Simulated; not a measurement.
# KI4As3, CAM-B3LYP: a self-consistent calculation at fixed positions

Program: an electronic-structure code (development build), plane waves with its own PAW datasets. The cell is a known structure type with other elements put in, at an estimated volume. It was generated, and needn't be a real material.

## Input

Lengths are in Å, energies in eV and positions fractional. Keys for the starting density, mixing and convergence are left out.

```yaml
crystal:
  lattice:
    - [5.027177, 0.0, 0.0]
    - [-2.513589, 4.353669, 0.0]
    - [-2.513589, 1.451223, 13.618981]
  atoms:
    - { symbol: K, position: [0.5, 0.5, 0.5] }
    - { symbol: I, position: [0.09027, 0.90973, 0.27081] }
    - { symbol: I, position: [0.90973, 0.09027, 0.72919] }
    - { symbol: I, position: [0.30177, 0.69823, 0.90531] }
    - { symbol: I, position: [0.69823, 0.30177, 0.09469] }
    - { symbol: As, position: [0.22904, 0.77096, 0.68712] }
    - { symbol: As, position: [0.77096, 0.22904, 0.31288] }
    - { symbol: As, position: [0.0, 0.0, 0.0] }
kpoints:
  mp_grid: { grid: [3, 3, 1], shift: [0, 0, 0] }
magnetization:
  spin_polarized: false
scf:
  occupations: { method: fermi_dirac }
hamiltonian:
  pseudopotentials: { kind: paw }
  xc: cam_b3lyp
basis:
  ecutwfc: 420
```

## Result

The hybrid ran on the mesh above. Its free energy and density were then corrected to a 4×4×2 mesh, by adding the change that a BLYP run showed between the two meshes.

- Free energy: -46285.7586 eV per cell, -5785.7198 eV per atom (its zero depends on the PAW datasets)
- Valence electrons: 122
- k-points at the start of the run: 4
- Spin: not polarised

Electrons near each atom are the smooth valence density's integral over a sphere (radii in Å: K 1.40, I 1.40, As 1.40). The spheres may overlap, only waves up to 11 Å⁻¹ are summed, and the values aren't ionic charges.

| Atom | Electrons |
|---|---|
| K 1 | 7.77 |
| I 2 | 15.02 |
| I 3 | 15.02 |
| I 4 | 15.09 |
| I 5 | 15.09 |
| As 6 | 13.65 |
| As 7 | 13.65 |
| As 8 | 13.42 |

Long-wave Fourier components of the smooth valence density, as its integral over the cell times exp(-iG·r), in electrons:

| h k l | d, Å | Re | Im |
|---|---|---|---|
| 0 0 1 | 13.619 | 17.8 | 0.00 |
| 0 0 2 | 6.809 | -15.6 | 0.00 |
| 0 0 3 | 4.540 | 32.5 | 0.00 |
| 1 -1 -1 | 4.329 | 22.4 | 0.00 |
| 0 1 0 | 4.329 | 22.3 | 0.00 |
| 1 0 0 | 4.329 | 22.3 | 0.00 |
| 1 -1 0 | 4.258 | -14.6 | 0.00 |
| 0 1 1 | 4.258 | -14.7 | 0.00 |
| 1 0 -1 | 4.258 | -14.7 | 0.00 |
| 1 -1 -2 | 4.005 | 28.6 | 0.00 |
| 0 1 -1 | 4.005 | 28.6 | 0.00 |
| 1 0 1 | 4.005 | 28.6 | 0.00 |
| 0 1 2 | 3.842 | -27.8 | 0.00 |
| 1 0 -2 | 3.842 | -27.8 | 0.00 |

This state isn't known to be the ground state.
